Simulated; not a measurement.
# Au7Sn2Rb4, a composed functional: a self-consistent calculation at fixed positions

Program: an electronic-structure code (development build), plane waves with its own PAW datasets. The cell is a known structure type with other elements put in, at an estimated volume. It was generated, and needn't be a real material.

## Input

Lengths are in Å, energies in eV and positions fractional. Keys for the starting density, mixing and convergence are left out.

```yaml
crystal:
  lattice:
    - [6.786043, 0.0, 0.0]
    - [-3.393021, 5.876887, 0.0]
    - [-3.393021, 1.958959, 9.661812]
  atoms:
    - { symbol: Au, position: [0.78747, 0.21253, 0.77031] }
    - { symbol: Au, position: [0.78747, 0.80463, 0.77031] }
    - { symbol: Au, position: [0.19537, 0.21253, 0.77031] }
    - { symbol: Au, position: [0.21253, 0.78747, 0.22969] }
    - { symbol: Au, position: [0.80463, 0.78747, 0.22969] }
    - { symbol: Au, position: [0.21253, 0.19537, 0.22969] }
    - { symbol: Au, position: [0.0, 0.0, 0.0] }
    - { symbol: Sn, position: [0.45008, 0.54992, 0.35024] }
    - { symbol: Sn, position: [0.54992, 0.45008, 0.64976] }
    - { symbol: Rb, position: [0.18684, 0.81316, 0.56052] }
    - { symbol: Rb, position: [0.81316, 0.18684, 0.43948] }
    - { symbol: Rb, position: [0.31482, 0.68518, 0.94446] }
    - { symbol: Rb, position: [0.68518, 0.31482, 0.05554] }
kpoints:
  mp_grid: { grid: [3, 3, 2], shift: [0.5, 0.5, 0.0] }
magnetization:
  spin_polarized: false
scf:
  occupations: { method: fermi_dirac }
  lower_state_search: "off"
hamiltonian:
  pseudopotentials: { kind: paw }
  xc:
    exchange: { pbe: { weight: 1.0, kappa: 0.625, mu: 0.1372 } }
    correlation: pbe
basis:
  ecutwfc: 420
```

## Result

- Free energy: -115851.6782 eV per cell, -8911.6676 eV per atom (its zero depends on the PAW datasets)
- Energy extrapolated to zero smearing: -115851.6238 eV per cell
- Valence electrons: 197
- k-points at the start of the run: 8
- Spin: not polarised

Electrons near each atom are the smooth valence density's integral over a sphere (radii in Å: Au 1.40, Sn 1.40, Rb 1.40). The spheres may overlap, only waves up to 11 Å⁻¹ are summed, and the values aren't ionic charges.

| Atom | Electrons |
|---|---|
| Au 1 | 17.88 |
| Au 2 | 17.88 |
| Au 3 | 17.88 |
| Au 4 | 17.88 |
| Au 5 | 17.88 |
| Au 6 | 17.88 |
| Au 7 | 17.90 |
| Sn 8 | 12.42 |
| Sn 9 | 12.42 |
| Rb 10 | 7.45 |
| Rb 11 | 7.45 |
| Rb 12 | 7.45 |
| Rb 13 | 7.45 |

Long-wave Fourier components of the smooth valence density, as its integral over the cell times exp(-iG·r), in electrons:

| h k l | d, Å | Re | Im |
|---|---|---|---|
| 0 0 1 | 9.662 | 16.6 | 0.00 |
| 1 -1 -1 | 5.760 | 20.4 | 0.00 |
| 0 1 0 | 5.760 | 20.4 | 0.00 |
| 1 0 0 | 5.760 | 20.4 | 0.00 |
| 1 -1 0 | 5.446 | 52.0 | 0.00 |
| 0 1 1 | 5.446 | 52.0 | 0.00 |
| 1 0 -1 | 5.446 | 52.0 | 0.00 |
| 0 0 2 | 4.831 | -63.1 | 0.00 |
| 0 1 -1 | 4.564 | -6.30 | 0.00 |
| 1 -1 -2 | 4.564 | -6.28 | 0.00 |
| 1 0 1 | 4.564 | -6.30 | 0.00 |
| 0 1 2 | 4.127 | -0.47 | 0.00 |
| 1 0 -2 | 4.127 | -0.47 | 0.00 |
| 1 -1 1 | 4.127 | -0.48 | 0.00 |

This state isn't known to be the ground state.
